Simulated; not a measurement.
# PC2N2S2, PBE: a self-consistent calculation at fixed positions

Program: an electronic-structure code (development build), plane waves with its own PAW datasets. The cell is a known structure type with other elements put in, then strained and with its atoms displaced. It was generated, and needn't be a real material.

## Input

Lengths are in Å, energies in eV and positions fractional. Keys for the starting density, mixing and convergence are left out.

```yaml
crystal:
  lattice:
    - [4.148789, -0.032031, 0.013273]
    - [1.716819, 5.34931, 0.049192]
    - [0.563347, 1.188162, 6.192282]
  atoms:
    - { symbol: P, position: [0.017899, 0.006664, 0.005515] }
    - { symbol: C, position: [0.227109, 0.50846, 0.79992] }
    - { symbol: C, position: [0.763004, 0.49426, 0.210988] }
    - { symbol: "N", position: [0.826223, 0.298614, 0.1565] }
    - { symbol: "N", position: [0.15142, 0.708755, 0.822364] }
    - { symbol: S, position: [0.317284, 0.220432, 0.725439] }
    - { symbol: S, position: [0.679672, 0.759385, 0.278416] }
kpoints:
  mp_grid: { grid: [5, 4, 3], shift: [0.0, 0.0, 0.5] }
magnetization:
  spin_polarized: false
scf:
  occupations: { method: fermi_dirac, width: 0.0218 }
  lower_state_search: "off"
hamiltonian:
  pseudopotentials: { kind: paw }
  xc: pbe
basis:
  ecutwfc: 420
```

## Result

- Free energy: -3825.6328 eV per cell, -546.5190 eV per atom (its zero depends on the PAW datasets)
- Energy extrapolated to zero smearing: -3825.6327 eV per cell
- Valence electrons: 35
- k-points at the start of the run: 31
- Spin: not polarised

Electrons near each atom are the smooth valence density's integral over a sphere (radii in Å: P 1.39, C 1.06, N 1.02, S 1.32). The spheres may overlap, only waves up to 11 Å⁻¹ are summed, and the values aren't ionic charges.

| Atom | Electrons |
|---|---|
| P 1 | 4.28 |
| C 2 | 4.99 |
| C 3 | 4.97 |
| N 4 | 5.37 |
| N 5 | 5.46 |
| S 6 | 5.50 |
| S 7 | 5.75 |

Long-wave Fourier components of the smooth valence density, as its integral over the cell times exp(-iG·r), in electrons:

| h k l | d, Å | Re | Im |
|---|---|---|---|
| 0 0 1 | 6.181 | 8.59 | 0.10 |
| 0 1 0 | 5.257 | -4.35 | 0.06 |
| 0 1 1 | 4.462 | 0.87 | -0.07 |
| 1 0 0 | 3.958 | 4.33 | 0.06 |
| 1 1 0 | 3.715 | 0.73 | -0.61 |
| 0 1 -1 | 3.664 | -0.30 | -1.05 |
| 1 1 1 | 3.447 | -6.08 | -0.59 |
| 1 0 1 | 3.378 | 19.8 | 0.71 |
| 1 0 -1 | 3.291 | -10.8 | -0.57 |
| 0 0 2 | 3.090 | -10.6 | -0.17 |
| 1 1 -1 | 2.973 | 14.6 | 0.11 |
| 0 1 2 | 2.928 | -1.45 | -1.03 |
| 1 -1 0 | 2.800 | -1.58 | -0.89 |
| 1 -1 -1 | 2.636 | -2.14 | 0.23 |

This state isn't known to be the ground state.
